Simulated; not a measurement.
# Cs2CdCl4, r2SCAN: a self-consistent calculation at fixed positions

Program: an electronic-structure code (development build), plane waves with its own PAW datasets. The cell matches entry 2310671 of the Crystallography Open Database, at 0.979 times its volume per atom.

## Input

Lengths are in Å, energies in eV and positions fractional. Keys for the starting density, mixing and convergence are left out.

```yaml
crystal:
  lattice:
    - [0.0, 5.223569, 0.0]
    - [5.223569, 0.0, 0.0]
    - [2.611785, 2.611785, -8.381545]
  atoms:
    - { symbol: Cs, position: [0.357, 0.357, 0.286] }
    - { symbol: Cs, position: [0.643, 0.643, 0.714] }
    - { symbol: Cd, position: [0.0, 0.0, 0.0] }
    - { symbol: Cl, position: [0.149, 0.149, 0.702] }
    - { symbol: Cl, position: [0.851, 0.851, 0.298] }
    - { symbol: Cl, position: [0.5, 0.0, 0.0] }
    - { symbol: Cl, position: [0.0, 0.5, 0.0] }
kpoints:
  mp_grid: { grid: [4, 4, 2], shift: [0.0, 0.0, 0.0] }
magnetization:
  spin_polarized: false
scf:
  occupations: { method: gaussian, width: 0.0727 }
  lower_state_search: "off"
hamiltonian:
  pseudopotentials: { kind: paw }
  xc: r2scan
basis:
  ecutwfc: 500
```

## Result

- Free energy: -23987.6316 eV per cell, -3426.8045 eV per atom (its zero depends on the PAW datasets)
- Energy extrapolated to zero smearing: -23987.6316 eV per cell
- Valence electrons: 66
- k-points at the start of the run: 14
- Spin: not polarised

Electrons near each atom are the smooth valence density's integral over a sphere (radii in Å: Cs 1.40, Cd 1.40, Cl 1.28). The spheres may overlap, only waves up to 11 Å⁻¹ are summed, and the values aren't ionic charges.

| Atom | Electrons |
|---|---|
| Cs 1 | 6.68 |
| Cs 2 | 6.68 |
| Cd 3 | 18.67 |
| Cl 4 | 6.25 |
| Cl 5 | 6.25 |
| Cl 6 | 6.27 |
| Cl 7 | 6.27 |

Long-wave Fourier components of the smooth valence density, as its integral over the cell times exp(-iG·r), in electrons:

| h k l | d, Å | Re | Im |
|---|---|---|---|
| 0 0 1 | 8.382 | 24.5 | 0.00 |
| 0 1 0 | 4.987 | 16.3 | 0.00 |
| 0 1 1 | 4.987 | 16.3 | 0.00 |
| 1 0 0 | 4.987 | 16.3 | 0.00 |
| 1 0 1 | 4.987 | 16.3 | 0.00 |
| 0 0 2 | 4.191 | 8.65 | 0.00 |
| 0 1 2 | 3.816 | 14.4 | 0.00 |
| 1 0 2 | 3.816 | 14.4 | 0.00 |
| 0 1 -1 | 3.816 | 14.4 | 0.00 |
| 1 0 -1 | 3.816 | 14.4 | 0.00 |
| 1 -1 0 | 3.694 | 23.5 | 0.00 |
| 1 1 1 | 3.694 | 23.5 | 0.00 |
| 1 -1 1 | 3.380 | 1.96 | 0.00 |
| 1 -1 -1 | 3.380 | 1.96 | 0.00 |

This state isn't known to be the ground state.
